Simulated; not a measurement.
# Rb2F6Sn, PBE: a self-consistent calculation at fixed positions

Program: an electronic-structure code (development build), plane waves with its own PAW datasets. The cell is disordered. It was generated, and needn't be a real material.

## Input

Lengths are in Å, energies in eV and positions fractional. Keys for the starting density, mixing and convergence are left out.

```yaml
crystal:
  lattice:
    - [5.669734, -0.56751, 0.150524]
    - [0.323244, 4.949523, 0.185066]
    - [-0.557235, -0.742749, 5.246361]
  atoms:
    - { symbol: Rb, position: [0.954851, 0.94326, 0.178637] }
    - { symbol: Rb, position: [0.46495, 0.434039, 0.199876] }
    - { symbol: F, position: [0.335842, 0.231281, 0.656659] }
    - { symbol: F, position: [0.018025, 0.422436, 0.979329] }
    - { symbol: F, position: [0.366055, 0.913998, 0.465887] }
    - { symbol: F, position: [0.903432, 0.553056, 0.497465] }
    - { symbol: F, position: [0.517446, 0.788139, 0.778099] }
    - { symbol: F, position: [0.238379, 0.697419, 0.835815] }
    - { symbol: Sn, position: [0.743146, 0.23087, 0.696657] }
kpoints:
  mp_grid: { grid: [3, 4, 4], shift: [0.5, 0.0, 0.5] }
magnetization:
  spin_polarized: false
scf:
  occupations: { method: fermi_dirac }
  lower_state_search: "off"
hamiltonian:
  pseudopotentials: { kind: paw }
  xc: pbe
basis:
  ecutwfc: 420
```

## Result

- Free energy: -17404.6070 eV per cell, -1933.8452 eV per atom (its zero depends on the PAW datasets)
- Energy extrapolated to zero smearing: -17404.4874 eV per cell
- Valence electrons: 74
- k-points at the start of the run: 24
- Spin: not polarised

Electrons near each atom are the smooth valence density's integral over a sphere (radii in Å: Rb 1.40, F 0.96, Sn 1.40). The spheres may overlap, only waves up to 11 Å⁻¹ are summed, and the values aren't ionic charges.

| Atom | Electrons |
|---|---|
| Rb 1 | 7.50 |
| Rb 2 | 7.49 |
| F 3 | 6.59 |
| F 4 | 6.66 |
| F 5 | 6.61 |
| F 6 | 6.65 |
| F 7 | 6.57 |
| F 8 | 6.52 |
| Sn 9 | 12.00 |

Long-wave Fourier components of the smooth valence density, as its integral over the cell times exp(-iG·r), in electrons:

| h k l | d, Å | Re | Im |
|---|---|---|---|
| 1 0 0 | 5.684 | -2.36 | -1.59 |
| 0 0 1 | 5.284 | -4.38 | 14.9 |
| 0 1 0 | 4.930 | -4.69 | -2.75 |
| 1 0 -1 | 4.009 | 7.62 | 3.90 |
| 0 1 -1 | 3.824 | -9.53 | 2.73 |
| 1 -1 0 | 3.802 | -15.1 | -0.14 |
| 1 0 1 | 3.744 | 5.78 | -9.17 |
| 1 1 0 | 3.651 | 2.88 | -2.78 |
| 0 1 1 | 3.419 | -1.56 | 2.24 |
| 1 1 -1 | 3.199 | 2.44 | 6.27 |
| 1 -1 1 | 3.147 | -1.73 | -4.61 |
| 1 -1 -1 | 3.029 | 10.7 | 28.4 |
| 2 0 0 | 2.842 | 2.96 | 14.9 |
| 1 1 1 | 2.840 | 9.12 | 4.21 |

This state isn't known to be the ground state.
